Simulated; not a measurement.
# CoHf, r2SCAN: a self-consistent calculation at fixed positions

Program: an electronic-structure code (development build), plane waves with its own PAW datasets. The cell is a crystal's, with a point defect. It was generated, and needn't be a real material.

## Input

Lengths are in Å, energies in eV and positions fractional. Keys for the starting density, mixing and convergence are left out.

```yaml
crystal:
  lattice:
    - [3.150966, 0.064856, 0.013217]
    - [0.064856, 3.164759, -0.012067]
    - [0.013217, -0.012067, 3.129619]
  atoms:
    - { symbol: Co, position: [0.476462, 0.512733, 0.504869] }
    - { symbol: Hf, position: [0.03, 0.984508, 0.014886] }
kpoints:
  mp_grid: { grid: [6, 6, 6], shift: [0.5, 0.5, 0.5] }
magnetization:
  spin_polarized: false
scf:
  occupations: { method: methfessel_paxton, width: 0.1285 }
  lower_state_search: "off"
hamiltonian:
  pseudopotentials: { kind: paw }
  xc: r2scan
basis:
  ecutwfc: 500
```

## Result

- Free energy: -20864.9170 eV per cell, -10432.4585 eV per atom (its zero depends on the PAW datasets)
- Energy extrapolated to zero smearing: -20864.9143 eV per cell
- Valence electrons: 43
- k-points at the start of the run: 108
- Spin: not polarised

Electrons near each atom are the smooth valence density's integral over a sphere (radii in Å: Co 1.39, Hf 1.40). The spheres may overlap, only waves up to 11 Å⁻¹ are summed, and the values aren't ionic charges.

| Atom | Electrons |
|---|---|
| Co 1 | 16.98 |
| Hf 2 | 24.12 |

Long-wave Fourier components of the smooth valence density, as its integral over the cell times exp(-iG·r), in electrons:

| h k l | d, Å | Re | Im |
|---|---|---|---|
| 0 1 0 | 3.163 | 4.93 | 2.81 |
| 1 0 0 | 3.149 | 4.78 | -5.32 |
| 0 0 1 | 3.130 | 4.84 | -1.28 |
| 1 1 0 | 2.279 | 24.5 | -0.54 |
| 0 1 -1 | 2.233 | 23.8 | 2.06 |
| 1 0 1 | 2.229 | 23.5 | -2.55 |
| 0 1 1 | 2.216 | 23.9 | -1.10 |
| 1 0 -1 | 2.210 | 23.6 | 0.57 |
| 1 -1 0 | 2.187 | 22.8 | -1.43 |
| 1 1 1 | 1.843 | 2.03 | -2.35 |
| 1 1 -1 | 1.842 | 2.25 | -0.84 |
| 1 -1 1 | 1.802 | 1.49 | -5.63 |
| 1 -1 -1 | 1.783 | 2.10 | -4.18 |
| 0 2 0 | 1.581 | 15.9 | 0.46 |

This state isn't known to be the ground state.
